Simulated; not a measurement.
# Ru4Pr2Sn2, r2SCAN: a self-consistent calculation at fixed positions

Program: an electronic-structure code (development build), plane waves with its own PAW datasets. The cell is a known structure type with other elements put in, at an estimated volume. It was generated, and needn't be a real material.

## Input

Lengths are in Å, energies in eV and positions fractional. Keys for the starting density, mixing and convergence are left out.

```yaml
crystal:
  lattice:
    - [2.275586, 3.941429, 0.0]
    - [-2.275586, 3.941429, 0.0]
    - [0.0, 0.0, 9.105356]
  atoms:
    - { symbol: Ru, position: [0.3333, 0.3334, 0.586] }
    - { symbol: Ru, position: [0.6666, 0.6667, 0.086] }
    - { symbol: Ru, position: [0.3333, 0.3334, 0.914] }
    - { symbol: Ru, position: [0.6667, 0.6667, 0.414] }
    - { symbol: Pr, position: [0.3333, 0.3334, 0.25] }
    - { symbol: Pr, position: [0.6666, 0.6667, 0.75] }
    - { symbol: Sn, position: [0.0, 0.0, 0.0] }
    - { symbol: Sn, position: [0.0, 0.0, 0.5] }
kpoints:
  mp_grid: { grid: [5, 5, 2], shift: [0.0, 0.0, 0.0] }
magnetization:
  spin_polarized: false
scf:
  occupations: { method: fermi_dirac }
  lower_state_search: standard
hamiltonian:
  pseudopotentials: { kind: paw }
  xc: r2scan
basis:
  ecutwfc: 500
```

## Result

- Free energy: -49537.3142 eV per cell, -6192.1643 eV per atom (its zero depends on the PAW datasets)
- Energy extrapolated to zero smearing: -49537.0562 eV per cell
- Valence electrons: 118
- k-points at the start of the run: 26
- Spin: not polarised

Electrons near each atom are the smooth valence density's integral over a sphere (radii in Å: Ru 1.40, Pr 1.40, Sn 1.40). The spheres may overlap, only waves up to 11 Å⁻¹ are summed, and the values aren't ionic charges.

| Atom | Electrons |
|---|---|
| Ru 1 | 15.14 |
| Ru 2 | 15.14 |
| Ru 3 | 15.14 |
| Ru 4 | 15.14 |
| Pr 5 | 10.47 |
| Pr 6 | 10.47 |
| Sn 7 | 12.47 |
| Sn 8 | 12.47 |

Long-wave Fourier components of the smooth valence density, as its integral over the cell times exp(-iG·r), in electrons:

| h k l | d, Å | Re | Im |
|---|---|---|---|
| 0 0 2 | 4.553 | 28.2 | 0.00 |
| 0 1 0 | 3.941 | -11.5 | 0.01 |
| 1 0 0 | 3.941 | -11.5 | -0.01 |
| 1 1 0 | 3.941 | -11.5 | 0.00 |
| 0 1 1 | 3.617 | 7.88 | 0.00 |
| 0 1 -1 | 3.617 | -7.88 | 0.00 |
| 1 0 1 | 3.617 | 7.88 | 0.00 |
| 1 0 -1 | 3.617 | -7.89 | 0.00 |
| 1 1 1 | 3.617 | -7.87 | 0.00 |
| 1 1 -1 | 3.617 | 7.89 | -0.01 |
| 0 1 2 | 2.980 | 12.6 | 0.00 |
| 0 1 -2 | 2.980 | 12.6 | 0.00 |
| 1 0 2 | 2.980 | 12.6 | 0.00 |
| 1 0 -2 | 2.980 | 12.7 | 0.00 |

This state isn't known to be the ground state.
